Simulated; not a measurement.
# LiZnBi2O6, a composed functional: a self-consistent calculation at fixed positions

Program: an electronic-structure code (development build), plane waves with its own PAW datasets. The cell is a slab in vacuum. It was generated, and needn't be a real material.

## Input

Lengths are in Å, energies in eV and positions fractional. Keys for the starting density, mixing and convergence are left out.

```yaml
crystal:
  lattice:
    - [5.517971, 0.0, 0.0]
    - [-3.089509, 9.18003, 0.0]
    - [0.0, 0.0, 18.84804767]
  atoms:
    - { symbol: Li, position: [0.035502, 0.943513, 0.45097509] }
    - { symbol: Zn, position: [0.67853, 0.215136, 0.51805109] }
    - { symbol: Bi, position: [0.495013, 0.867245, 0.5461096] }
    - { symbol: Bi, position: [0.848173, 0.579587, 0.4858677] }
    - { symbol: O, position: [0.838271, 0.081843, 0.48289453] }
    - { symbol: O, position: [0.349825, 0.080809, 0.47914298] }
    - { symbol: O, position: [0.48543, 0.350575, 0.54877523] }
    - { symbol: O, position: [0.991867, 0.353445, 0.54902491] }
    - { symbol: O, position: [0.365798, 0.581403, 0.48228261] }
    - { symbol: O, position: [0.99217, 0.86584, 0.54599942] }
kpoints:
  mp_grid: { grid: [4, 2, 1], shift: [0.0, 0.0, 0.0] }
magnetization:
  spin_polarized: false
scf:
  occupations: { method: fermi_dirac, width: 0.0215 }
  lower_state_search: "off"
hamiltonian:
  pseudopotentials: { kind: paw }
  xc: { exchange: r2scan, correlation: pbe }
efield:
  axis: 3
  dipole_correction: true
basis:
  ecutwfc: 500
```

## Result

- Free energy: -31740.9398 eV per cell, -3174.0940 eV per atom (its zero depends on the PAW datasets)
- Energy extrapolated to zero smearing: -31740.9310 eV per cell
- Valence electrons: 81
- k-points at the start of the run: 6
- Spin: not polarised

Electrons near each atom are the smooth valence density's integral over a sphere (radii in Å: Li 1.40, Zn 1.40, Bi 1.40, O 0.95). The spheres may overlap, only waves up to 11 Å⁻¹ are summed, and the values aren't ionic charges.

| Atom | Electrons |
|---|---|
| Li 1 | 3.24 |
| Zn 2 | 11.76 |
| Bi 3 | 12.33 |
| Bi 4 | 12.31 |
| O 5 | 5.47 |
| O 6 | 5.44 |
| O 7 | 5.31 |
| O 8 | 5.35 |
| O 9 | 5.33 |
| O 10 | 5.42 |

Long-wave Fourier components of the smooth valence density, as its integral over the cell times exp(-iG·r), in electrons:

| h k l | d, Å | Re | Im |
|---|---|---|---|
| 0 0 1 | 18.848 | -78.2 | 6.66 |
| 0 0 2 | 9.424 | 70.2 | -12.1 |
| 0 1 0 | 9.180 | 4.14 | -1.73 |
| 0 1 1 | 8.253 | -3.35 | 3.31 |
| 0 1 -1 | 8.253 | -4.32 | 0.55 |
| 0 1 2 | 6.576 | 1.93 | -4.97 |
| 0 1 -2 | 6.576 | 4.02 | 0.07 |
| 0 0 3 | 6.283 | -58.5 | 15.4 |
| 1 -1 0 | 5.335 | -12.4 | -5.07 |
| 1 0 0 | 5.230 | -5.41 | 13.5 |
| 0 1 3 | 5.185 | -0.02 | 6.41 |
| 0 1 -3 | 5.185 | -3.46 | -0.14 |
| 1 -1 1 | 5.133 | 10.4 | 2.46 |
| 1 -1 -1 | 5.133 | 13.8 | 7.72 |

This state isn't known to be the ground state.
